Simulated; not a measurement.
# Lu4Se4Te4Ga, a composed functional: a self-consistent calculation at fixed positions

Program: an electronic-structure code (development build), plane waves with its own PAW datasets. The cell is a known structure type with other elements put in, at an estimated volume. It was generated, and needn't be a real material.

## Input

Lengths are in Å, energies in eV and positions fractional. Keys for the starting density, mixing and convergence are left out.

```yaml
crystal:
  lattice:
    - [0.0, 5.474775, 5.474775]
    - [5.474775, 0.0, 5.474775]
    - [5.474775, 5.474775, 0.0]
  atoms:
    - { symbol: Lu, position: [0.4025, 0.4025, 0.4025] }
    - { symbol: Lu, position: [0.7925, 0.4025, 0.4025] }
    - { symbol: Lu, position: [0.4025, 0.4025, 0.7925] }
    - { symbol: Lu, position: [0.4025, 0.7925, 0.4025] }
    - { symbol: Se, position: [0.6338, 0.6338, 0.6338] }
    - { symbol: Se, position: [0.0986, 0.6338, 0.6338] }
    - { symbol: Se, position: [0.6338, 0.6338, 0.0986] }
    - { symbol: Se, position: [0.6338, 0.0986, 0.6338] }
    - { symbol: Te, position: [0.1372, 0.1372, 0.1372] }
    - { symbol: Te, position: [0.5884, 0.1372, 0.1372] }
    - { symbol: Te, position: [0.1372, 0.1372, 0.5884] }
    - { symbol: Te, position: [0.1372, 0.5884, 0.1372] }
    - { symbol: Ga, position: [0.0, 0.0, 0.0] }
kpoints:
  mp_grid: { grid: [3, 3, 3], shift: [0.0, 0.0, 0.0] }
magnetization:
  spin_polarized: false
scf:
  occupations: { method: fermi_dirac }
  lower_state_search: "off"
hamiltonian:
  pseudopotentials: { kind: paw }
  xc: { exchange: r2scan, correlation: pbe }
basis:
  ecutwfc: 500
```

## Result

- Free energy: -112657.1991 eV per cell, -8665.9384 eV per atom (its zero depends on the PAW datasets)
- Energy extrapolated to zero smearing: -112657.1200 eV per cell
- Valence electrons: 241
- k-points at the start of the run: 4
- Spin: not polarised

Electrons near each atom are the smooth valence density's integral over a sphere (radii in Å: Lu 1.40, Se 1.40, Te 1.40, Ga 1.40). The spheres may overlap, only waves up to 11 Å⁻¹ are summed, and the values aren't ionic charges.

| Atom | Electrons |
|---|---|
| Lu 1 | 23.21 |
| Lu 2 | 23.21 |
| Lu 3 | 23.21 |
| Lu 4 | 23.21 |
| Se 5 | 15.30 |
| Se 6 | 15.30 |
| Se 7 | 15.30 |
| Se 8 | 15.30 |
| Te 9 | 14.30 |
| Te 10 | 14.30 |
| Te 11 | 14.30 |
| Te 12 | 14.30 |
| Ga 13 | 12.03 |

Long-wave Fourier components of the smooth valence density, as its integral over the cell times exp(-iG·r), in electrons:

| h k l | d, Å | Re | Im |
|---|---|---|---|
| 0 0 1 | 6.322 | -39.5 | -17.4 |
| 0 1 0 | 6.322 | -39.5 | -17.4 |
| 1 0 0 | 6.322 | -39.5 | -17.4 |
| 1 1 1 | 6.322 | -39.5 | 17.4 |
| 0 1 1 | 5.475 | 26.5 | 0.00 |
| 1 0 1 | 5.475 | 26.5 | 0.00 |
| 1 1 0 | 5.475 | 26.5 | 0.00 |
| 1 2 1 | 3.871 | 20.6 | 0.00 |
| 2 1 1 | 3.871 | 20.6 | 0.00 |
| 0 1 -1 | 3.871 | 20.6 | 0.00 |
| 1 0 -1 | 3.871 | 20.6 | 0.00 |
| 1 1 2 | 3.871 | 20.6 | 0.00 |
| 1 -1 0 | 3.871 | 20.6 | 0.00 |
| 0 1 2 | 3.301 | 24.4 | -20.5 |

This state isn't known to be the ground state.
